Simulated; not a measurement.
# Cl2Ag5S4P, r2SCAN: a self-consistent calculation at fixed positions

Program: an electronic-structure code (development build), plane waves with its own PAW datasets. The cell is strained, with displaced atoms. It was generated, and needn't be a real material.

## Input

Lengths are in Å, energies in eV and positions fractional. Keys for the starting density, mixing and convergence are left out.

```yaml
crystal:
  lattice:
    - [-7.433554, 0.038069, -0.042545]
    - [0.035936, -0.030623, 6.45719]
    - [-0.010659, 5.667712, 3.201331]
  atoms:
    - { symbol: Cl, position: [0.503276, 0.263545, 0.671501] }
    - { symbol: Cl, position: [0.490552, 0.957314, 0.333745] }
    - { symbol: Ag, position: [0.765997, 0.673144, 0.378142] }
    - { symbol: Ag, position: [0.218672, 0.046984, 0.628172] }
    - { symbol: Ag, position: [0.224328, 0.68008, 0.373287] }
    - { symbol: Ag, position: [0.780048, 0.065462, 0.617448] }
    - { symbol: S, position: [0.001527, 0.109249, 0.31375] }
    - { symbol: S, position: [0.988472, 0.403275, 0.710736] }
    - { symbol: Ag, position: [0.500122, 0.398617, 0.006966] }
    - { symbol: S, position: [0.762496, 0.674442, 0.990469] }
    - { symbol: S, position: [0.233419, 0.646984, 0.003426] }
    - { symbol: P, position: [0.0073, 0.458862, 0.990321] }
kpoints:
  mp_grid: { grid: [3, 3, 3], shift: [0.0, 0.0, 0.0] }
magnetization:
  spin_polarized: false
scf:
  occupations: { method: tetrahedron }
  lower_state_search: "off"
hamiltonian:
  pseudopotentials: { kind: paw }
  xc: r2scan
basis:
  ecutwfc: 500
```

## Result

- Free energy: -44573.4333 eV per cell, -3714.4528 eV per atom (its zero depends on the PAW datasets)
- Valence electrons: 138
- k-points at the start of the run: 14
- Spin: not polarised

Electrons near each atom are the smooth valence density's integral over a sphere (radii in Å: Cl 1.28, Ag 1.40, S 1.32, P 1.39). The spheres may overlap, only waves up to 11 Å⁻¹ are summed, and the values aren't ionic charges.

| Atom | Electrons |
|---|---|
| Cl 1 | 6.23 |
| Cl 2 | 6.23 |
| Ag 3 | 17.91 |
| Ag 4 | 17.97 |
| Ag 5 | 17.92 |
| Ag 6 | 18.01 |
| S 7 | 5.36 |
| S 8 | 5.46 |
| Ag 9 | 17.94 |
| S 10 | 5.32 |
| S 11 | 5.47 |
| P 12 | 5.05 |

Long-wave Fourier components of the smooth valence density, as its integral over the cell times exp(-iG·r), in electrons:

| h k l | d, Å | Re | Im |
|---|---|---|---|
| 1 0 0 | 7.433 | -3.32 | 0.12 |
| 0 0 1 | 5.683 | -26.6 | -0.26 |
| 0 1 0 | 5.637 | -0.55 | 5.54 |
| 0 1 1 | 5.591 | -1.98 | 8.15 |
| 1 0 1 | 4.537 | -17.1 | 1.06 |
| 1 -1 0 | 4.524 | 6.65 | -10.7 |
| 1 0 -1 | 4.493 | -16.0 | -3.45 |
| 1 -1 -1 | 4.479 | 7.96 | -9.12 |
| 1 1 0 | 4.460 | 10.2 | 8.46 |
| 1 1 1 | 4.458 | 6.13 | 12.5 |
| 2 0 0 | 3.716 | -28.6 | -1.54 |
| 0 1 -1 | 3.281 | -54.5 | -29.5 |
| 0 1 2 | 3.254 | -53.7 | -29.1 |
| 0 2 1 | 3.228 | -6.79 | 54.3 |

This state isn't known to be the ground state.
